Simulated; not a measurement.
# B2Co3Hf, HSE06: a self-consistent calculation at fixed positions

Program: an electronic-structure code (development build), plane waves with its own PAW datasets. The cell is strained, with displaced atoms. It was generated, and needn't be a real material.

## Input

Lengths are in Å, energies in eV and positions fractional. Keys for the starting density, mixing and convergence are left out.

```yaml
crystal:
  lattice:
    - [2.387787, 4.13275, -0.060117]
    - [-2.44225, 4.164194, 0.036434]
    - [-0.060564, -0.008577, 2.970604]
  atoms:
    - { symbol: B, position: [0.33655, 0.330533, 0.000811], spin: 0.0 }
    - { symbol: B, position: [0.652837, 0.665707, 0.979432], spin: 0.0 }
    - { symbol: Co, position: [0.5056, 0.497482, 0.505239], spin: 3.0 }
    - { symbol: Co, position: [0.510783, 0.98529, 0.492007], spin: -3.0 }
    - { symbol: Co, position: [0.013452, 0.483543, 0.487652], spin: 3.0 }
    - { symbol: Hf, position: [0.995982, 0.006072, 0.994584], spin: 0.0 }
kpoints:
  mp_grid: { grid: [4, 4, 6], shift: [0, 0, 0] }
magnetization:
  spin_polarized: true
scf:
  occupations: { method: methfessel_paxton, width: 0.2366 }
hamiltonian:
  pseudopotentials: { kind: paw }
  xc: hse06
basis:
  ecutwfc: 420
```

## Result

- Free energy: -31407.9353 eV per cell, -5234.6559 eV per atom (its zero depends on the PAW datasets)
- Energy extrapolated to zero smearing: -31407.9363 eV per cell
- Valence electrons: 83
- k-points at the start of the run: 52
- Spin: collinear
- Total spin moment of the cell: about 1.0 μB

Electrons near each atom are the smooth valence density's integral over a sphere (radii in Å: B 1.15, Co 1.39, Hf 1.40). The spheres may overlap, only waves up to 11 Å⁻¹ are summed, and the values aren't ionic charges. The spin moments are the program's own, from other spheres that don't overlap.

| Atom | Electrons | Spin moment, μB |
|---|---|---|
| B 1 | 3.26 | -0.03 |
| B 2 | 3.33 | -0.01 |
| Co 3 | 17.83 | 1.14 |
| Co 4 | 17.72 | -1.24 |
| Co 5 | 17.68 | 1.22 |
| Hf 6 | 24.02 | -0.03 |

Long-wave Fourier components of the smooth valence density, as its integral over the cell times exp(-iG·r), in electrons:

| h k l | d, Å | Re | Im |
|---|---|---|---|
| 0 1 0 | 4.196 | 4.26 | -1.20 |
| 1 0 0 | 4.148 | 4.03 | 0.71 |
| 1 1 0 | 4.148 | 4.41 | -1.27 |
| 0 0 1 | 2.969 | -17.8 | -0.42 |
| 0 1 1 | 2.461 | 25.0 | 0.08 |
| 1 0 -1 | 2.459 | 25.2 | 0.39 |
| 1 1 -1 | 2.421 | 24.7 | -1.77 |
| 1 -1 0 | 2.413 | 5.57 | 4.29 |
| 1 2 0 | 2.413 | 5.25 | -0.56 |
| 1 1 1 | 2.407 | 24.9 | 2.72 |
| 0 1 -1 | 2.388 | 24.7 | -0.64 |
| 2 1 0 | 2.386 | 5.23 | 1.20 |
| 1 0 1 | 2.372 | 24.2 | -0.12 |
| 0 2 0 | 2.098 | 41.5 | 3.21 |

This state isn't known to be the ground state.
